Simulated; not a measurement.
# Te8Cd2Tb2, PBE +U: a self-consistent calculation at fixed positions

Program: an electronic-structure code (development build), plane waves with its own PAW datasets. The cell is a known structure type with other elements put in, at an estimated volume. It was generated, and needn't be a real material.

## Input

Lengths are in Å, energies in eV and positions fractional. Keys for the starting density, mixing and convergence are left out.

```yaml
crystal:
  lattice:
    - [9.41588637, 0.0, 0.0]
    - [4.70794319, -4.59130057, -4.71129483]
    - [4.70794319, 4.59130057, -4.71129483]
  atoms:
    - { symbol: Te, position: [0.409, 0.75, 0.75], spin: 0.0 }
    - { symbol: Te, position: [0.909, 0.25, 0.25], spin: 0.0 }
    - { symbol: Te, position: [0.091, 0.75, 0.75], spin: 0.0 }
    - { symbol: Te, position: [0.591, 0.25, 0.25], spin: 0.0 }
    - { symbol: Cd, position: [0.25, 0.25, 0.25], spin: 0.0 }
    - { symbol: Cd, position: [0.75, 0.75, 0.75], spin: 0.0 }
    - { symbol: Te, position: [0.0, 0.722, 0.278], spin: 0.0 }
    - { symbol: Te, position: [0.5, 0.222, 0.778], spin: 0.0 }
    - { symbol: Te, position: [0.0, 0.278, 0.722], spin: 0.0 }
    - { symbol: Te, position: [0.5, 0.778, 0.222], spin: 0.0 }
    - { symbol: Tb, position: [0.0, 0.0, 0.0], spin: 6.0 }
    - { symbol: Tb, position: [0.5, 0.5, 0.5], spin: 6.0 }
kpoints:
  mp_grid: { grid: [3, 3, 3], shift: [0.0, 0.0, 0.0] }
magnetization:
  spin_polarized: true
scf:
  occupations: { method: fermi_dirac, width: 0.1275 }
hamiltonian:
  pseudopotentials: { kind: paw }
  xc: pbe
  hubbard:
    projectors: all-electron-ortho-atomic
    sites: [{ species: Tb, l: f, u_eff: 2.04 }]
basis:
  ecutwfc: 420
```

## Result

- Free energy: -92234.9983 eV per cell, -7686.2499 eV per atom (its zero depends on the PAW datasets)
- Energy extrapolated to zero smearing: -92234.7542 eV per cell
- Valence electrons: 206
- k-points at the start of the run: 14 (the crystal's symmetry wasn't imposed)
- Spin: collinear

Electrons near each atom are the smooth valence density's integral over a sphere (radii in Å: Te 1.40, Cd 1.40, Tb 1.40). The spheres may overlap, only waves up to 11 Å⁻¹ are summed, and the values aren't ionic charges. The spin moments are the program's own, from other spheres that don't overlap.

| Atom | Electrons | Spin moment, μB |
|---|---|---|
| Te 1 | 14.17 | -0.04 |
| Te 2 | 14.17 | -0.04 |
| Te 3 | 14.17 | -0.04 |
| Te 4 | 14.17 | -0.04 |
| Cd 5 | 18.55 | 0.01 |
| Cd 6 | 18.55 | 0.01 |
| Te 7 | 14.15 | -0.03 |
| Te 8 | 14.15 | -0.03 |
| Te 9 | 14.15 | -0.03 |
| Te 10 | 14.15 | -0.03 |
| Tb 11 | 17.31 | 5.89 |
| Tb 12 | 17.31 | 5.89 |

Long-wave Fourier components of the smooth valence density, as its integral over the cell times exp(-iG·r), in electrons:

| h k l | d, Å | Re | Im |
|---|---|---|---|
| 1 0 1 | 6.574 | 17.7 | 0.00 |
| 1 1 0 | 6.574 | 17.7 | 0.00 |
| 0 1 1 | 4.711 | -3.15 | 0.00 |
| 2 1 1 | 4.708 | 92.7 | 0.00 |
| 0 1 -1 | 4.591 | 65.4 | 0.00 |
| 1 2 1 | 3.829 | 25.6 | 0.00 |
| 1 1 2 | 3.829 | 25.6 | 0.00 |
| 1 0 -1 | 3.829 | 25.6 | 0.00 |
| 1 -1 0 | 3.829 | 25.6 | 0.00 |
| 1 2 0 | 3.780 | -0.02 | 0.00 |
| 1 0 2 | 3.780 | 0.02 | 0.00 |
| 1 1 -1 | 3.780 | -0.02 | 0.00 |
| 1 -1 1 | 3.780 | 0.02 | 0.00 |
| 2 2 2 | 3.330 | 54.1 | 0.00 |

This state isn't known to be the ground state. An open f shell has many self-consistent states, and a run often ends in a higher one.
